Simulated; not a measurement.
# Mn2As2Eu, PBE: a self-consistent calculation at fixed positions

Program: an electronic-structure code (development build), plane waves with its own PAW datasets. The cell is a crystal's, with a point defect. It was generated, and needn't be a real material.

## Input

Lengths are in Å, energies in eV and positions fractional. Keys for the starting density, mixing and convergence are left out.

```yaml
crystal:
  lattice:
    - [2.212275, 3.736422, -0.042242]
    - [-2.095541, 3.669026, -0.002553]
    - [-0.066887, -0.043587, 7.161648]
  atoms:
    - { symbol: Mn, position: [0.317031, 0.342366, 0.260038] }
    - { symbol: As, position: [0.686342, 0.673964, 0.735825] }
    - { symbol: Eu, position: [0.024707, 0.994747, 0.005409] }
    - { symbol: Mn, position: [0.318373, 0.316107, 0.620176] }
    - { symbol: As, position: [0.627165, 0.679821, 0.384737] }
kpoints:
  mp_grid: { grid: [5, 5, 3], shift: [0.5, 0.5, 0.5] }
magnetization:
  spin_polarized: true
scf:
  occupations: { method: cold, width: 0.0256 }
hamiltonian:
  pseudopotentials: { kind: paw }
  xc: pbe
basis:
  ecutwfc: 420
```

## Result

- Free energy: -26276.5293 eV per cell, -5255.3059 eV per atom (its zero depends on the PAW datasets)
- Energy extrapolated to zero smearing: -26276.5292 eV per cell
- Valence electrons: 77
- k-points at the start of the run: 38
- Spin: collinear
- Total spin moment of the cell: about -7.1 μB

Electrons near each atom are the smooth valence density's integral over a sphere (radii in Å: Mn 1.40, As 1.40, Eu 1.40). The spheres may overlap, only waves up to 11 Å⁻¹ are summed, and the values aren't ionic charges. The spin moments are the program's own, from other spheres that don't overlap.

| Atom | Electrons | Spin moment, μB |
|---|---|---|
| Mn 1 | 14.24 | 3.49 |
| As 2 | 14.21 | 0.03 |
| Eu 3 | 14.80 | -6.67 |
| Mn 4 | 14.11 | -3.68 |
| As 5 | 14.08 | -0.04 |

Long-wave Fourier components of the smooth valence density, as its integral over the cell times exp(-iG·r), in electrons:

| h k l | d, Å | Re | Im |
|---|---|---|---|
| 0 0 1 | 7.160 | -7.53 | -0.27 |
| 1 0 0 | 3.773 | -10.7 | -4.30 |
| 1 1 0 | 3.701 | -13.9 | -2.30 |
| 0 1 0 | 3.672 | -9.68 | 0.41 |
| 0 0 2 | 3.580 | -9.17 | -1.48 |
| 1 0 -1 | 3.369 | 28.2 | -2.19 |
| 1 0 1 | 3.308 | 11.9 | 1.42 |
| 1 1 -1 | 3.304 | 14.3 | 4.17 |
| 0 1 1 | 3.281 | 12.5 | 0.88 |
| 1 1 1 | 3.272 | 24.4 | -3.37 |
| 0 1 -1 | 3.255 | 22.9 | -0.59 |
| 1 0 -2 | 2.626 | 27.4 | 2.04 |
| 1 1 -2 | 2.588 | 5.22 | -5.48 |
| 0 1 2 | 2.576 | 2.66 | 0.02 |

This state isn't known to be the ground state.
